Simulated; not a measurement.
# Au2Cl6Cs2Br, r2SCAN: a self-consistent calculation at fixed positions

Program: an electronic-structure code (development build), plane waves with its own PAW datasets. The cell is a crystal's, with a point defect. It was generated, and needn't be a real material.

## Input

Lengths are in Å, energies in eV and positions fractional. Keys for the starting density, mixing and convergence are left out.

```yaml
crystal:
  lattice:
    - [-0.033791, 7.732647, 0.015548]
    - [7.801249, -0.033791, -0.001025]
    - [3.884477, 3.83808, -5.644812]
  atoms:
    - { symbol: Au, position: [0.008331, 0.994158, 0.984716] }
    - { symbol: Au, position: [0.487124, 0.458531, 0.031665] }
    - { symbol: Cl, position: [0.229185, 0.221842, 0.989277] }
    - { symbol: Cl, position: [0.220945, 0.781013, 0.003748] }
    - { symbol: Cl, position: [0.756186, 0.764635, 0.014164] }
    - { symbol: Cl, position: [0.755266, 0.215225, 0.04007] }
    - { symbol: Cl, position: [0.686352, 0.688672, 0.613013] }
    - { symbol: Cl, position: [0.282448, 0.248852, 0.461593] }
    - { symbol: Cs, position: [0.786054, 0.246431, 0.464228] }
    - { symbol: Cs, position: [0.266725, 0.757315, 0.484894] }
    - { symbol: Br, position: [0.465722, 0.783914, 0.976279] }
kpoints:
  mp_grid: { grid: [3, 3, 3], shift: [0.5, 0.5, 0.5] }
magnetization:
  spin_polarized: false
scf:
  occupations: { method: fermi_dirac }
  lower_state_search: "off"
hamiltonian:
  pseudopotentials: { kind: paw }
  xc: r2scan
total_charge: 1
basis:
  ecutwfc: 500
```

## Result

- Free energy: -47003.6416 eV per cell, -4273.0583 eV per atom (its zero depends on the PAW datasets)
- Energy extrapolated to zero smearing: -47003.6055 eV per cell
- Valence electrons: 104
- k-points at the start of the run: 14
- Spin: not polarised

Electrons near each atom are the smooth valence density's integral over a sphere (radii in Å: Au 1.40, Cl 1.28, Cs 1.40, Br 1.40). The spheres may overlap, only waves up to 11 Å⁻¹ are summed, and the values aren't ionic charges.

| Atom | Electrons |
|---|---|
| Au 1 | 17.69 |
| Au 2 | 17.79 |
| Cl 3 | 6.14 |
| Cl 4 | 6.81 |
| Cl 5 | 6.24 |
| Cl 6 | 6.11 |
| Cl 7 | 6.19 |
| Cl 8 | 6.17 |
| Cs 9 | 6.65 |
| Cs 10 | 6.65 |
| Br 11 | 7.03 |

Long-wave Fourier components of the smooth valence density, as its integral over the cell times exp(-iG·r), in electrons:

| h k l | d, Å | Re | Im |
|---|---|---|---|
| 0 1 1 | 6.421 | -0.87 | 6.36 |
| 0 1 0 | 6.420 | 4.05 | 1.16 |
| 1 0 0 | 6.394 | -5.92 | -3.59 |
| 1 0 1 | 6.370 | -2.50 | 1.10 |
| 0 0 1 | 5.652 | 37.6 | -2.18 |
| 1 -1 0 | 5.516 | 29.8 | 0.61 |
| 1 1 1 | 5.468 | 32.3 | -2.09 |
| 1 -1 -1 | 3.954 | 27.9 | -3.98 |
| 1 -1 1 | 3.942 | 26.6 | 1.84 |
| 1 1 0 | 3.935 | 28.3 | -3.59 |
| 1 1 2 | 3.925 | 29.9 | -1.73 |
| 0 2 1 | 3.901 | 23.7 | 10.8 |
| 2 0 1 | 3.866 | 31.4 | -1.14 |
| 0 1 2 | 3.393 | 8.29 | 6.77 |

This state isn't known to be the ground state.
